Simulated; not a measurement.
# Sb2O12Eu2Ba4, r2SCAN +U: a self-consistent calculation at fixed positions

Program: an electronic-structure code (development build), plane waves with its own PAW datasets. The cell is strained, with displaced atoms. It was generated, and needn't be a real material.

## Input

Lengths are in Å, energies in eV and positions fractional. Keys for the starting density, mixing and convergence are left out.

```yaml
crystal:
  lattice:
    - [-4.381651, 0.002221, 4.308616]
    - [4.321261, 0.004668, 4.248226]
    - [0.002447, 8.583067, 0.006889]
  atoms:
    - { symbol: Sb, position: [0.002687, 0.012518, 0.004214] }
    - { symbol: Sb, position: [0.506977, 0.497645, 0.498287] }
    - { symbol: O, position: [0.274574, 0.750544, 0.506226] }
    - { symbol: O, position: [0.773935, 0.230308, 0.994075] }
    - { symbol: O, position: [0.991529, 0.99938, 0.245742] }
    - { symbol: O, position: [0.490637, 0.513045, 0.733654] }
    - { symbol: O, position: [0.230615, 0.786707, 0.997832] }
    - { symbol: O, position: [0.734969, 0.277675, 0.501837] }
    - { symbol: O, position: [0.012321, 0.997862, 0.7658] }
    - { symbol: O, position: [0.498994, 0.493005, 0.265603] }
    - { symbol: O, position: [0.243803, 0.236546, 0.996699] }
    - { symbol: O, position: [0.74025, 0.73523, 0.506381] }
    - { symbol: O, position: [0.279731, 0.269885, 0.504828] }
    - { symbol: O, position: [0.767061, 0.769078, 0.00602] }
    - { symbol: Eu, position: [0.001602, 0.990282, 0.496586], spin: 7.0 }
    - { symbol: Eu, position: [0.497576, 0.5106, 0.003124], spin: -7.0 }
    - { symbol: Ba, position: [0.991752, 0.503541, 0.25718] }
    - { symbol: Ba, position: [0.49201, 0.98842, 0.744699] }
    - { symbol: Ba, position: [0.001147, 0.50771, 0.751748] }
    - { symbol: Ba, position: [0.502913, 0.994654, 0.244273] }
kpoints:
  mp_grid: { grid: [3, 3, 2], shift: [0.0, 0.5, 0.5] }
magnetization:
  spin_polarized: true
scf:
  occupations: { method: fermi_dirac }
hamiltonian:
  pseudopotentials: { kind: paw }
  xc: r2scan
  hubbard:
    projectors: all-electron-ortho-atomic
    sites: [{ species: Eu, l: f, u_eff: 6.6 }]
basis:
  ecutwfc: 500
```

## Result

- Free energy: -61261.4645 eV per cell, -3063.0732 eV per atom (its zero depends on the PAW datasets)
- Energy extrapolated to zero smearing: -61261.4645 eV per cell
- Valence electrons: 176
- k-points at the start of the run: 9
- Spin: collinear
- Total spin moment of the cell: about 0.0 μB

Electrons near each atom are the smooth valence density's integral over a sphere (radii in Å: Sb 1.40, O 0.95, Eu 1.40, Ba 1.40). The spheres may overlap, only waves up to 11 Å⁻¹ are summed, and the values aren't ionic charges. The spin moments are the program's own, from other spheres that don't overlap.

| Atom | Electrons | Spin moment, μB |
|---|---|---|
| Sb 1 | 13.77 | 0.00 |
| Sb 2 | 13.83 | 0.00 |
| O 3 | 5.71 | -0.01 |
| O 4 | 5.74 | 0.01 |
| O 5 | 5.74 | -0.01 |
| O 6 | 5.72 | 0.01 |
| O 7 | 5.74 | 0.01 |
| O 8 | 5.74 | -0.01 |
| O 9 | 5.71 | -0.01 |
| O 10 | 5.74 | 0.01 |
| O 11 | 5.74 | 0.01 |
| O 12 | 5.75 | -0.01 |
| O 13 | 5.74 | -0.01 |
| O 14 | 5.72 | 0.01 |
| Eu 15 | 14.83 | 5.82 |
| Eu 16 | 14.74 | -5.87 |
| Ba 17 | 7.32 | 0.00 |
| Ba 18 | 7.33 | 0.00 |
| Ba 19 | 7.32 | 0.00 |
| Ba 20 | 7.32 | 0.00 |

Long-wave Fourier components of the smooth valence density, as its integral over the cell times exp(-iG·r), in electrons:

| h k l | d, Å | Re | Im |
|---|---|---|---|
| 0 0 1 | 8.583 | -0.74 | -0.15 |
| 1 0 0 | 6.144 | -0.46 | -0.38 |
| 0 1 0 | 6.059 | 1.01 | 2.22 |
| 1 0 1 | 4.998 | 5.83 | -1.20 |
| 1 0 -1 | 4.994 | 1.57 | -0.67 |
| 0 1 1 | 4.954 | 3.45 | -1.13 |
| 0 1 -1 | 4.946 | 5.28 | -0.65 |
| 1 -1 0 | 4.351 | 46.2 | -1.45 |
| 0 0 2 | 4.292 | 45.7 | -0.66 |
| 1 1 0 | 4.278 | 45.7 | -2.50 |
| 1 -1 -1 | 3.882 | 0.25 | 4.67 |
| 1 -1 1 | 3.880 | -0.20 | 2.26 |
| 1 1 1 | 3.831 | 0.77 | -2.19 |
| 1 1 -1 | 3.826 | -1.59 | -1.03 |

This state isn't known to be the ground state.
